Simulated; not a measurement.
# S8Rb2Cu4Ta2, PBEsol: a self-consistent calculation at fixed positions

Program: an electronic-structure code (development build), plane waves with its own PAW datasets. The cell is a known structure type with other elements put in, at an estimated volume. It was generated, and needn't be a real material.

## Input

Lengths are in Å, energies in eV and positions fractional. Keys for the starting density, mixing and convergence are left out.

```yaml
crystal:
  lattice:
    - [5.487475, 0.0, 0.0]
    - [2.743738, -9.229053, 0.0]
    - [0.0, 0.0, -7.428395]
  atoms:
    - { symbol: S, position: [0.50617, 0.58206, 0.75] }
    - { symbol: S, position: [0.08823, 0.41794, 0.25] }
    - { symbol: Rb, position: [0.11458, 0.36584, 0.75] }
    - { symbol: Rb, position: [0.48042, 0.63416, 0.25] }
    - { symbol: Cu, position: [0.5649, 0.0, 0.0] }
    - { symbol: Cu, position: [0.5649, 0.0, 0.5] }
    - { symbol: Cu, position: [0.14978, 0.78764, 0.75] }
    - { symbol: Cu, position: [0.93742, 0.21236, 0.25] }
    - { symbol: Ta, position: [0.653, 0.78288, 0.75] }
    - { symbol: Ta, position: [0.43588, 0.21712, 0.25] }
    - { symbol: S, position: [0.89768, 0.78426, 0.00446] }
    - { symbol: S, position: [0.89768, 0.78426, 0.49554] }
    - { symbol: S, position: [0.68194, 0.21574, 0.99554] }
    - { symbol: S, position: [0.68194, 0.21574, 0.50446] }
    - { symbol: S, position: [0.30342, 0.99216, 0.75] }
    - { symbol: S, position: [0.29558, 0.00784, 0.25] }
kpoints:
  mp_grid: { grid: [4, 2, 3], shift: [0.5, 0.0, 0.0] }
magnetization:
  spin_polarized: false
scf:
  occupations: { method: fermi_dirac, width: 0.0626 }
  lower_state_search: "off"
hamiltonian:
  pseudopotentials: { kind: paw }
  xc: pbesol
basis:
  ecutwfc: 420
```

## Result

- Free energy: -59495.1343 eV per cell, -3718.4459 eV per atom (its zero depends on the PAW datasets)
- Energy extrapolated to zero smearing: -59495.1343 eV per cell
- Valence electrons: 168
- k-points at the start of the run: 8
- Spin: not polarised

Electrons near each atom are the smooth valence density's integral over a sphere (radii in Å: S 1.32, Rb 1.40, Cu 1.40, Ta 1.40). The spheres may overlap, only waves up to 11 Å⁻¹ are summed, and the values aren't ionic charges.

| Atom | Electrons |
|---|---|
| S 1 | 5.38 |
| S 2 | 5.38 |
| Rb 3 | 7.43 |
| Rb 4 | 7.43 |
| Cu 5 | 18.81 |
| Cu 6 | 18.81 |
| Cu 7 | 18.80 |
| Cu 8 | 18.81 |
| Ta 9 | 11.55 |
| Ta 10 | 11.55 |
| S 11 | 5.41 |
| S 12 | 5.41 |
| S 13 | 5.41 |
| S 14 | 5.41 |
| S 15 | 5.44 |
| S 16 | 5.44 |

Long-wave Fourier components of the smooth valence density, as its integral over the cell times exp(-iG·r), in electrons:

| h k l | d, Å | Re | Im |
|---|---|---|---|
| 0 1 0 | 9.229 | 45.6 | 0.00 |
| 0 1 1 | 5.787 | -48.9 | 0.00 |
| 0 1 -1 | 5.787 | 48.9 | 0.00 |
| 1 0 0 | 5.260 | -22.1 | 8.41 |
| 1 1 0 | 5.260 | -22.1 | 8.41 |
| 0 2 0 | 4.614 | -17.5 | 0.00 |
| 1 0 1 | 4.293 | 9.44 | -0.18 |
| 1 0 -1 | 4.293 | -9.44 | 0.18 |
| 1 1 1 | 4.293 | -9.44 | 0.18 |
| 1 1 -1 | 4.293 | 9.44 | -0.18 |
| 1 2 0 | 4.095 | -34.4 | 15.9 |
| 1 -1 0 | 4.095 | -34.4 | 15.9 |
| 0 2 1 | 3.920 | -26.4 | 0.00 |
| 0 2 -1 | 3.920 | 26.4 | 0.00 |

This state isn't known to be the ground state.
